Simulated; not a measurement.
# Sb2Te2I2CeS2Rb, a composed functional: a self-consistent calculation at fixed positions

Program: an electronic-structure code (development build), plane waves with its own PAW datasets. The cell is a stack of two films. It was generated, and needn't be a real material.

## Input

Lengths are in Å, energies in eV and positions fractional. Keys for the starting density, mixing and convergence are left out.

```yaml
crystal:
  lattice:
    - [4.309964, 0.070252, 0.049487]
    - [-2.02847, 7.588497, -0.059854]
    - [0.130581, -0.052449, 11.424835]
  atoms:
    - { symbol: Sb, position: [0.562511, 0.154097, 0.328864] }
    - { symbol: Sb, position: [0.176024, 0.638024, 0.26025] }
    - { symbol: Te, position: [0.669265, 0.488942, 0.111021] }
    - { symbol: Te, position: [0.004702, 0.344718, 0.457966] }
    - { symbol: I, position: [0.896008, 0.996209, 0.100996] }
    - { symbol: I, position: [0.827775, 0.792065, 0.419586] }
    - { symbol: Ce, position: [0.912879, 0.015808, 0.681502] }
    - { symbol: S, position: [0.526149, 0.256056, 0.753643] }
    - { symbol: S, position: [0.796097, 0.922645, 0.888941] }
    - { symbol: Rb, position: [0.169796, 0.613779, 0.829574] }
kpoints:
  mp_grid: { grid: [4, 3, 2], shift: [0.0, 0.5, 0.0] }
magnetization:
  spin_polarized: false
scf:
  occupations: { method: fermi_dirac }
  lower_state_search: standard
hamiltonian:
  pseudopotentials: { kind: paw }
  xc: { exchange: r2scan, correlation: pbe }
basis:
  ecutwfc: 500
```

## Result

- Free energy: -53723.2476 eV per cell, -5372.3248 eV per atom (its zero depends on the PAW datasets)
- Energy extrapolated to zero smearing: -53723.0998 eV per cell
- Valence electrons: 129
- k-points at the start of the run: 14
- Spin: not polarised

Electrons near each atom are the smooth valence density's integral over a sphere (radii in Å: Sb 1.40, Te 1.40, I 1.40, Ce 1.40, S 1.32, Rb 1.40). The spheres may overlap, only waves up to 11 Å⁻¹ are summed, and the values aren't ionic charges.

| Atom | Electrons |
|---|---|
| Sb 1 | 12.91 |
| Sb 2 | 12.91 |
| Te 3 | 14.03 |
| Te 4 | 14.11 |
| I 5 | 15.03 |
| I 6 | 15.14 |
| Ce 7 | 9.28 |
| S 8 | 5.20 |
| S 9 | 5.41 |
| Rb 10 | 7.47 |

Long-wave Fourier components of the smooth valence density, as its integral over the cell times exp(-iG·r), in electrons:

| h k l | d, Å | Re | Im |
|---|---|---|---|
| 0 0 1 | 11.422 | -7.85 | -31.5 |
| 0 1 0 | 7.620 | 4.49 | 2.32 |
| 0 1 -1 | 6.368 | -4.82 | -1.45 |
| 0 1 1 | 6.311 | 4.06 | 15.3 |
| 0 0 2 | 5.711 | -6.80 | 8.44 |
| 0 1 -2 | 4.592 | 5.13 | -0.33 |
| 0 1 2 | 4.549 | -5.54 | -4.60 |
| 1 0 0 | 4.181 | 22.5 | 26.5 |
| 1 -1 0 | 4.110 | 3.79 | 5.27 |
| 1 0 1 | 3.952 | -0.30 | 2.49 |
| 1 0 -1 | 3.902 | -16.5 | 1.99 |
| 1 -1 1 | 3.898 | 2.45 | 1.19 |
| 1 -1 -1 | 3.837 | 15.9 | -11.4 |
| 0 2 0 | 3.810 | 8.28 | -4.65 |

This state isn't known to be the ground state.
